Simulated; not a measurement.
# O6Ba2MoCo, PBE: a self-consistent calculation at fixed positions

Program: an electronic-structure code (development build), plane waves with its own PAW datasets. The cell is a slab in vacuum. It was generated, and needn't be a real material.

## Input

Lengths are in Å, energies in eV and positions fractional. Keys for the starting density, mixing and convergence are left out.

```yaml
crystal:
  lattice:
    - [5.487882, 0.0, 0.0]
    - [2.336565, -4.923501, 0.0]
    - [0.0, 0.0, 20.52037869]
  atoms:
    - { symbol: O, position: [0.571809, 0.543348, 0.58156388] }
    - { symbol: O, position: [0.403212, 0.858231, 0.47718732] }
    - { symbol: O, position: [0.8659, 0.862089, 0.47592523] }
    - { symbol: O, position: [0.051324, 0.535469, 0.58436806] }
    - { symbol: O, position: [0.865921, 0.383296, 0.47702216] }
    - { symbol: O, position: [0.54732, 0.033047, 0.58381959] }
    - { symbol: Ba, position: [0.385121, 0.368085, 0.47326173] }
    - { symbol: Ba, position: [0.039921, 0.049082, 0.58577763] }
    - { symbol: Mo, position: [0.736087, 0.701246, 0.52774685] }
    - { symbol: Co, position: [0.038713, 0.040433, 0.41422238] }
kpoints:
  mp_grid: { grid: [4, 4, 1], shift: [0.5, 0.5, 0.0] }
magnetization:
  spin_polarized: false
scf:
  occupations: { method: methfessel_paxton, width: 0.0537 }
hamiltonian:
  pseudopotentials: { kind: paw }
  xc: pbe
efield:
  axis: 3
  dipole_correction: true
basis:
  ecutwfc: 420
```

## Result

- Free energy: -25385.6030 eV per cell, -2538.5603 eV per atom (its zero depends on the PAW datasets)
- Energy extrapolated to zero smearing: -25385.6021 eV per cell
- Valence electrons: 87
- k-points at the start of the run: 8
- Spin: not polarised

Electrons near each atom are the smooth valence density's integral over a sphere (radii in Å: O 0.95, Ba 1.40, Mo 1.40, Co 1.39). The spheres may overlap, only waves up to 11 Å⁻¹ are summed, and the values aren't ionic charges.

| Atom | Electrons |
|---|---|
| O 1 | 5.63 |
| O 2 | 5.66 |
| O 3 | 5.84 |
| O 4 | 5.61 |
| O 5 | 5.71 |
| O 6 | 5.57 |
| Ba 7 | 7.41 |
| Ba 8 | 7.40 |
| Mo 9 | 14.29 |
| Co 10 | 16.15 |

Long-wave Fourier components of the smooth valence density, as its integral over the cell times exp(-iG·r), in electrons:

| h k l | d, Å | Re | Im |
|---|---|---|---|
| 0 0 1 | 20.520 | -79.3 | 3.53 |
| 0 0 2 | 10.260 | 58.7 | -5.29 |
| 0 0 3 | 6.840 | -32.0 | 4.35 |
| 0 0 4 | 5.130 | 7.10 | -1.04 |
| 1 0 0 | 4.958 | 12.6 | 8.59 |
| 0 1 0 | 4.923 | 10.5 | 6.18 |
| 1 0 1 | 4.819 | -14.2 | -15.4 |
| 1 0 -1 | 4.819 | -6.47 | -2.21 |
| 0 1 1 | 4.788 | -11.8 | -13.9 |
| 0 1 -1 | 4.788 | -4.92 | 0.69 |
| 1 1 0 | 4.622 | 2.03 | -11.7 |
| 1 1 1 | 4.509 | -2.60 | 2.25 |
| 1 1 -1 | 4.509 | 1.70 | 18.8 |
| 1 0 2 | 4.464 | 11.3 | 20.6 |

This state isn't known to be the ground state.
